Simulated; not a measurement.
# Co2ScSn, r2SCAN with spin-orbit coupling: a self-consistent calculation at fixed positions

Program: an electronic-structure code (development build), plane waves with its own PAW datasets. The cell is strained, with displaced atoms. It was generated, and needn't be a real material.

## Input

Lengths are in Å, energies in eV and positions fractional. Keys for the starting density, mixing and convergence are left out.

```yaml
crystal:
  lattice:
    - [-0.01298, 2.991745, 2.980285]
    - [2.951896, -0.006916, 2.97422]
    - [2.959691, 2.993476, -0.014711]
  atoms:
    - { symbol: Co, position: [0.242527, 0.247605, 0.254166], spin: 3, spin_axis: [-0.18561, 0.95016, -0.2505] }
    - { symbol: Co, position: [0.786281, 0.723494, 0.81214], spin: 3, spin_axis: [-0.18561, 0.95016, -0.2505] }
    - { symbol: Sc, position: [0.529039, 0.426375, 0.485991] }
    - { symbol: Sn, position: [0.023632, 0.030141, 0.977195] }
kpoints:
  mp_grid: { grid: [5, 5, 5], shift: [0.5, 0.0, 0.5] }
magnetization:
  noncollinear: true
  spin_orbit: true
scf:
  occupations: { method: gaussian, width: 0.0389 }
hamiltonian:
  pseudopotentials: { kind: paw_fr }
  xc: r2scan
basis:
  ecutwfc: 500
```

## Result

- Free energy: -18428.3692 eV per cell, -4607.0923 eV per atom (its zero depends on the PAW datasets)
- Energy extrapolated to zero smearing: -18428.3688 eV per cell
- Valence electrons: 59
- k-points at the start of the run: 125
- Spin: spinor wavefunctions
- Total spin moment of the cell: about (-0.2, 1.1, -0.3) μB

Electrons near each atom are the smooth valence density's integral over a sphere (radii in Å: Co 1.39, Sc 1.40, Sn 1.40). The spheres may overlap, only waves up to 11 Å⁻¹ are summed, and the values aren't ionic charges. The spin moments are the program's own, under a smooth weight round each atom that overlaps its neighbours', so an atom can show some of a neighbour's spin and they needn't add up to the total.

| Atom | Electrons | Spin moment (x, y, z), μB |
|---|---|---|
| Co 1 | 17.16 | -0.15, 0.76, -0.20 |
| Co 2 | 17.22 | -0.13, 0.65, -0.17 |
| Sc 3 | 10.22 | 0.03, -0.16, 0.04 |
| Sn 4 | 12.89 | 0.00, -0.02, 0.01 |

Long-wave Fourier components of the smooth valence density, as the integral over the cell of the density times exp(-iG·r), in electrons:

| h k l | d, Å | Re | Im |
|---|---|---|---|
| 0 0 1 | 3.451 | 6.76 | -0.35 |
| 1 0 0 | 3.449 | 5.74 | -0.38 |
| 0 1 0 | 3.439 | 0.54 | -5.10 |
| 1 1 1 | 3.429 | -4.13 | -3.00 |
| 1 0 1 | 2.996 | -8.43 | 6.47 |
| 1 1 0 | 2.985 | -11.5 | -0.96 |
| 0 1 1 | 2.962 | -11.4 | 5.91 |
| 0 1 -1 | 2.118 | 27.9 | 5.50 |
| 2 1 1 | 2.111 | 27.3 | -6.55 |
| 1 0 -1 | 2.110 | 29.4 | -0.39 |
| 1 -1 0 | 2.108 | 28.3 | -5.92 |
| 1 1 2 | 2.105 | 26.1 | -5.75 |
| 1 2 1 | 2.095 | 27.6 | -1.15 |
| 1 0 2 | 1.806 | -6.37 | 4.74 |

This state isn't known to be the ground state.
